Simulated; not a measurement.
# Ag2F6Rb2, r2SCAN: a self-consistent calculation at fixed positions

Program: an electronic-structure code (development build), plane waves with its own PAW datasets. The cell is strained, with displaced atoms. It was generated, and needn't be a real material.

## Input

Lengths are in Å, energies in eV and positions fractional. Keys for the starting density, mixing and convergence are left out.

```yaml
crystal:
  lattice:
    - [-3.148545, 3.15533, 4.200127]
    - [3.147919, -3.088385, 4.149409]
    - [3.13839, 3.07823, -4.149879]
  atoms:
    - { symbol: Ag, position: [0.491747, 0.987908, 0.47941] }
    - { symbol: Ag, position: [0.041837, 0.534635, 0.536484] }
    - { symbol: F, position: [0.74305, 0.243526, 0.496348] }
    - { symbol: F, position: [0.274168, 0.757772, 0.516178] }
    - { symbol: Rb, position: [0.228962, 0.274152, 0.001647] }
    - { symbol: Rb, position: [0.758507, 0.748665, 0.002212] }
    - { symbol: F, position: [0.750019, 0.248535, 0.977613] }
    - { symbol: F, position: [0.251127, 0.273079, 0.505772] }
    - { symbol: F, position: [0.263101, 0.777906, 0.041389] }
    - { symbol: F, position: [0.760927, 0.723882, 0.495972] }
kpoints:
  mp_grid: { grid: [4, 4, 4], shift: [0.0, 0.5, 0.5] }
magnetization:
  spin_polarized: false
scf:
  occupations: { method: fermi_dirac }
  lower_state_search: "off"
hamiltonian:
  pseudopotentials: { kind: paw }
  xc: r2scan
basis:
  ecutwfc: 500
```

## Result

- Free energy: -26625.0923 eV per cell, -2662.5092 eV per atom (its zero depends on the PAW datasets)
- Energy extrapolated to zero smearing: -26625.0572 eV per cell
- Valence electrons: 98
- k-points at the start of the run: 32
- Spin: not polarised

Electrons near each atom are the smooth valence density's integral over a sphere (radii in Å: Ag 1.40, F 0.96, Rb 1.40). The spheres may overlap, only waves up to 11 Å⁻¹ are summed, and the values aren't ionic charges.

| Atom | Electrons |
|---|---|
| Ag 1 | 18.22 |
| Ag 2 | 18.09 |
| F 3 | 6.70 |
| F 4 | 6.76 |
| Rb 5 | 7.46 |
| Rb 6 | 7.45 |
| F 7 | 6.67 |
| F 8 | 6.70 |
| F 9 | 6.75 |
| F 10 | 6.70 |

Long-wave Fourier components of the smooth valence density, as the integral over the cell of the density times exp(-iG·r), in electrons:

| h k l | d, Å | Re | Im |
|---|---|---|---|
| 1 0 0 | 5.034 | -0.70 | -4.75 |
| 1 0 -1 | 5.022 | 2.84 | -0.57 |
| 0 1 0 | 5.022 | -0.98 | 4.51 |
| 0 1 -1 | 4.957 | -0.56 | 1.14 |
| 1 -1 0 | 4.433 | -31.7 | 1.89 |
| 0 0 1 | 4.419 | -31.0 | 1.19 |
| 1 1 -1 | 4.174 | 30.5 | -4.37 |
| 1 -1 -1 | 3.143 | 23.4 | 0.70 |
| 1 -1 1 | 3.116 | 22.6 | -1.51 |
| 2 0 -1 | 3.057 | -22.2 | 2.00 |
| 1 1 0 | 3.052 | -21.5 | 2.84 |
| 0 2 -1 | 3.022 | -22.5 | 5.17 |
| 1 1 -2 | 3.018 | -22.9 | 2.35 |
| 2 -1 -1 | 2.669 | -3.60 | 0.67 |

This state isn't known to be the ground state.
